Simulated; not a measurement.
# LuRbS2, r2SCAN: a self-consistent calculation at fixed positions

Program: an electronic-structure code (development build), plane waves with its own PAW datasets. The cell is a known structure type with other elements put in, then strained and with its atoms displaced. It was generated, and needn't be a real material.

## Input

Lengths are in Å, energies in eV and positions fractional. Keys for the starting density, mixing and convergence are left out.

```yaml
crystal:
  lattice:
    - [4.040627, 0.036122, -0.028594]
    - [-1.989031, 3.504162, 0.043708]
    - [-2.062674, 1.21871, 7.548753]
  atoms:
    - { symbol: Lu, position: [0.506612, 0.521597, 0.484751] }
    - { symbol: Rb, position: [0.043732, 0.042831, 0.018077] }
    - { symbol: S, position: [0.310626, 0.776047, 0.707211] }
    - { symbol: S, position: [0.70952, 0.197183, 0.323694] }
kpoints:
  mp_grid: { grid: [5, 5, 3], shift: [0.0, 0.0, 0.0] }
magnetization:
  spin_polarized: false
scf:
  occupations: { method: methfessel_paxton, width: 0.0353 }
  lower_state_search: "off"
hamiltonian:
  pseudopotentials: { kind: paw }
  xc: r2scan
basis:
  ecutwfc: 500
```

## Result

- Free energy: -19841.0628 eV per cell, -4960.2657 eV per atom (its zero depends on the PAW datasets)
- Energy extrapolated to zero smearing: -19841.0628 eV per cell
- Valence electrons: 46
- k-points at the start of the run: 38
- Spin: not polarised

Electrons near each atom are the smooth valence density's integral over a sphere (radii in Å: Lu 1.40, Rb 1.40, S 1.32). The spheres may overlap, only waves up to 11 Å⁻¹ are summed, and the values aren't ionic charges.

| Atom | Electrons |
|---|---|
| Lu 1 | 22.82 |
| Rb 2 | 7.50 |
| S 3 | 5.34 |
| S 4 | 5.53 |

Long-wave Fourier components of the smooth valence density, as its integral over the cell times exp(-iG·r), in electrons:

| h k l | d, Å | Re | Im |
|---|---|---|---|
| 0 0 1 | 7.523 | -19.2 | -2.60 |
| 0 0 2 | 3.762 | 18.5 | 3.51 |
| 1 0 0 | 3.487 | -15.9 | -0.42 |
| 0 1 0 | 3.470 | -11.9 | 1.31 |
| 1 -1 -1 | 3.447 | -10.7 | 0.39 |
| 0 1 1 | 3.378 | 16.2 | -2.47 |
| 1 0 -1 | 3.374 | 17.8 | -3.45 |
| 1 -1 0 | 3.304 | 16.4 | 2.60 |
| 1 0 1 | 2.988 | 26.3 | -1.49 |
| 1 -1 -2 | 2.988 | 24.8 | -0.54 |
| 0 1 -1 | 2.965 | 24.9 | -3.73 |
| 0 1 2 | 2.800 | -10.9 | -2.95 |
| 1 0 -2 | 2.787 | -8.21 | 4.16 |
| 1 -1 1 | 2.728 | -11.0 | -3.82 |

This state isn't known to be the ground state.
